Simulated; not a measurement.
# Ge4Si4Be2, a composed functional: a self-consistent calculation at fixed positions

Program: an electronic-structure code (development build), plane waves with its own PAW datasets. The cell is disordered. It was generated, and needn't be a real material.

## Input

Lengths are in Å, energies in eV and positions fractional. Keys for the starting density, mixing and convergence are left out.

```yaml
crystal:
  lattice:
    - [4.614822, 0.286289, 0.380879]
    - [-0.533066, 5.952663, -0.082709]
    - [0.554576, -0.986316, 5.871584]
  atoms:
    - { symbol: Ge, position: [0.201051, 0.357094, 0.757779] }
    - { symbol: Ge, position: [0.828539, 0.908057, 0.045929] }
    - { symbol: Ge, position: [0.973988, 0.899641, 0.54828] }
    - { symbol: Ge, position: [0.375626, 0.879427, 0.817499] }
    - { symbol: Si, position: [0.203047, 0.212387, 0.189857] }
    - { symbol: Si, position: [0.502313, 0.052154, 0.44337] }
    - { symbol: Si, position: [0.409868, 0.60301, 0.418989] }
    - { symbol: Si, position: [0.663694, 0.260402, 0.906417] }
    - { symbol: Be, position: [0.856791, 0.48503, 0.529873] }
    - { symbol: Be, position: [0.927382, 0.537996, 0.148746] }
kpoints:
  mp_grid: { grid: [4, 3, 3], shift: [0.5, 0.0, 0.0] }
magnetization:
  spin_polarized: false
scf:
  occupations: { method: fermi_dirac }
  lower_state_search: "off"
hamiltonian:
  pseudopotentials: { kind: paw }
  xc:
    exchange: { pbe: { weight: 1.0, kappa: 1.178, mu: 0.1963 } }
    correlation: { pbe: { weight: 1.0, beta: 0.083 } }
basis:
  ecutwfc: 420
```

## Result

- Free energy: -19841.5746 eV per cell, -1984.1575 eV per atom (its zero depends on the PAW datasets)
- Energy extrapolated to zero smearing: -19841.5042 eV per cell
- Valence electrons: 76
- k-points at the start of the run: 18
- Spin: not polarised

Electrons near each atom are the smooth valence density's integral over a sphere (radii in Å: Ge 1.40, Si 1.40, Be 1.31). The spheres may overlap, only waves up to 11 Å⁻¹ are summed, and the values aren't ionic charges.

| Atom | Electrons |
|---|---|
| Ge 1 | 12.98 |
| Ge 2 | 12.99 |
| Ge 3 | 12.94 |
| Ge 4 | 13.03 |
| Si 5 | 3.30 |
| Si 6 | 3.41 |
| Si 7 | 3.22 |
| Si 8 | 3.37 |
| Be 9 | 1.71 |
| Be 10 | 1.78 |

Long-wave Fourier components of the smooth valence density, as its integral over the cell times exp(-iG·r), in electrons:

| h k l | d, Å | Re | Im |
|---|---|---|---|
| 0 1 0 | 5.873 | 19.8 | 8.31 |
| 0 0 1 | 5.799 | 3.52 | 19.5 |
| 1 0 0 | 4.577 | 9.22 | -7.15 |
| 0 1 -1 | 4.568 | 2.18 | -1.28 |
| 1 0 1 | 3.911 | 11.0 | 2.71 |
| 0 1 1 | 3.792 | 4.63 | 0.60 |
| 1 1 0 | 3.614 | -4.81 | 10.7 |
| 1 -1 0 | 3.607 | 12.2 | 7.90 |
| 1 -1 1 | 3.456 | -8.36 | 3.43 |
| 1 0 -1 | 3.342 | -22.3 | 6.44 |
| 1 1 1 | 3.085 | -2.11 | -6.29 |
| 1 1 -1 | 3.049 | -12.7 | 4.65 |
| 0 2 0 | 2.936 | 5.26 | 34.6 |
| 0 0 2 | 2.900 | 1.25 | -1.60 |

This state isn't known to be the ground state.
